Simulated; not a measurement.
# Sb4Zr4Rh4, r2SCAN: a self-consistent calculation at fixed positions

Program: an electronic-structure code (development build), plane waves with its own PAW datasets. The cell is a known structure type with other elements put in, then strained and with its atoms displaced. It was generated, and needn't be a real material.

## Input

Lengths are in Å, energies in eV and positions fractional. Keys for the starting density, mixing and convergence are left out.

```yaml
crystal:
  lattice:
    - [6.736123, -0.045284, 0.025417]
    - [-0.028503, 4.19308, -0.073621]
    - [0.029356, -0.135089, 7.776313]
  atoms:
    - { symbol: Sb, position: [0.264472, 0.284911, 0.072344] }
    - { symbol: Sb, position: [0.253031, 0.736763, 0.613475] }
    - { symbol: Sb, position: [0.786153, 0.272541, 0.38835] }
    - { symbol: Sb, position: [0.736599, 0.781493, 0.925102] }
    - { symbol: Zr, position: [0.476632, 0.231004, 0.704936] }
    - { symbol: Zr, position: [0.972252, 0.718474, 0.220317] }
    - { symbol: Zr, position: [0.019573, 0.299442, 0.812268] }
    - { symbol: Zr, position: [0.455304, 0.692345, 0.29605] }
    - { symbol: Rh, position: [0.641028, 0.233766, 0.074385] }
    - { symbol: Rh, position: [0.834979, 0.767203, 0.577537] }
    - { symbol: Rh, position: [0.132841, 0.219782, 0.4496] }
    - { symbol: Rh, position: [0.30986, 0.67818, 0.914249] }
kpoints:
  mp_grid: { grid: [3, 4, 3], shift: [0.0, 0.5, 0.5] }
magnetization:
  spin_polarized: false
scf:
  occupations: { method: fermi_dirac }
  lower_state_search: "off"
hamiltonian:
  pseudopotentials: { kind: paw }
  xc: r2scan
basis:
  ecutwfc: 500
```

## Result

- Free energy: -68441.9863 eV per cell, -5703.4989 eV per atom (its zero depends on the PAW datasets)
- Energy extrapolated to zero smearing: -68441.8939 eV per cell
- Valence electrons: 176
- k-points at the start of the run: 18
- Spin: not polarised

Electrons near each atom are the smooth valence density's integral over a sphere (radii in Å: Sb 1.40, Zr 1.40, Rh 1.40). The spheres may overlap, only waves up to 11 Å⁻¹ are summed, and the values aren't ionic charges.

| Atom | Electrons |
|---|---|
| Sb 1 | 14.02 |
| Sb 2 | 13.77 |
| Sb 3 | 13.67 |
| Sb 4 | 13.59 |
| Zr 5 | 10.13 |
| Zr 6 | 10.15 |
| Zr 7 | 10.18 |
| Zr 8 | 10.02 |
| Rh 9 | 16.76 |
| Rh 10 | 16.44 |
| Rh 11 | 16.62 |
| Rh 12 | 17.14 |

Long-wave Fourier components of the smooth valence density, as the integral over the cell of the density times exp(-iG·r), in electrons:

| h k l | d, Å | Re | Im |
|---|---|---|---|
| 0 0 1 | 7.773 | 2.37 | 3.17 |
| 1 0 0 | 6.736 | 3.51 | -4.67 |
| 1 0 1 | 5.108 | -13.0 | -2.15 |
| 1 0 -1 | 5.072 | -31.0 | -0.51 |
| 0 1 0 | 4.191 | -9.30 | -1.26 |
| 0 0 2 | 3.886 | 22.2 | 0.78 |
| 0 1 -1 | 3.744 | 10.4 | -3.59 |
| 0 1 1 | 3.636 | -22.5 | -0.58 |
| 1 -1 0 | 3.580 | 2.05 | 9.49 |
| 1 1 0 | 3.537 | 0.28 | 9.76 |
| 1 0 2 | 3.377 | 0.29 | 7.44 |
| 2 0 0 | 3.368 | -30.7 | 6.06 |
| 1 0 -2 | 3.356 | 5.10 | -5.88 |
| 1 -1 1 | 3.294 | -7.50 | 4.33 |

This state isn't known to be the ground state.
